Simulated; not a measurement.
# CuF4Gd2, PBE: a self-consistent calculation at fixed positions

Program: an electronic-structure code (development build), plane waves with its own PAW datasets. The cell is a known structure type with other elements put in, then strained and with its atoms displaced. It was generated, and needn't be a real material.

## Input

Lengths are in Å, energies in eV and positions fractional. Keys for the starting density, mixing and convergence are left out.

```yaml
crystal:
  lattice:
    - [-0.024079, 3.953481, -0.03477]
    - [3.947079, -0.024079, 0.007511]
    - [1.950038, 2.017758, -6.036788]
  atoms:
    - { symbol: Cu, position: [0.023238, 0.980704, 0.015148] }
    - { symbol: F, position: [0.513966, 0.998923, 0.989654] }
    - { symbol: F, position: [0.99856, 0.521984, 0.999817] }
    - { symbol: F, position: [0.772841, 0.30243, 0.490205] }
    - { symbol: F, position: [0.218285, 0.777968, 0.504143] }
    - { symbol: Gd, position: [0.391314, 0.336626, 0.30257] }
    - { symbol: Gd, position: [0.639051, 0.718544, 0.71939] }
kpoints:
  mp_grid: { grid: [5, 5, 3], shift: [0.0, 0.0, 0.5] }
magnetization:
  spin_polarized: false
scf:
  occupations: { method: fermi_dirac }
  lower_state_search: "off"
hamiltonian:
  pseudopotentials: { kind: paw }
  xc: pbe
basis:
  ecutwfc: 420
```

## Result

- Free energy: -28514.4623 eV per cell, -4073.4946 eV per atom (its zero depends on the PAW datasets)
- Energy extrapolated to zero smearing: -28513.6708 eV per cell
- Valence electrons: 83
- k-points at the start of the run: 38
- Spin: not polarised

Electrons near each atom are the smooth valence density's integral over a sphere (radii in Å: Cu 1.40, F 0.96, Gd 1.40). The spheres may overlap, only waves up to 11 Å⁻¹ are summed, and the values aren't ionic charges.

| Atom | Electrons |
|---|---|
| Cu 1 | 19.18 |
| F 2 | 6.77 |
| F 3 | 6.77 |
| F 4 | 6.77 |
| F 5 | 6.77 |
| Gd 6 | 16.04 |
| Gd 7 | 16.01 |

Long-wave Fourier components of the smooth valence density, as its integral over the cell times exp(-iG·r), in electrons:

| h k l | d, Å | Re | Im |
|---|---|---|---|
| 0 0 1 | 6.022 | 9.60 | -0.95 |
| 1 0 1 | 3.775 | 1.85 | -1.65 |
| 0 1 0 | 3.755 | 6.16 | 4.57 |
| 0 1 1 | 3.747 | -3.15 | 6.38 |
| 1 0 0 | 3.736 | 0.21 | 0.03 |
| 0 0 2 | 3.011 | 17.5 | 0.90 |
| 1 0 2 | 2.842 | 33.5 | -9.37 |
| 0 1 -1 | 2.820 | 35.1 | 1.05 |
| 1 -1 0 | 2.810 | 11.6 | -5.46 |
| 0 1 2 | 2.809 | 29.1 | -4.39 |
| 1 0 -1 | 2.792 | 29.1 | -0.34 |
| 1 1 1 | 2.776 | 12.2 | -5.38 |
| 1 -1 1 | 2.561 | 0.69 | -2.54 |
| 1 -1 -1 | 2.532 | 15.8 | 0.78 |

This state isn't known to be the ground state.
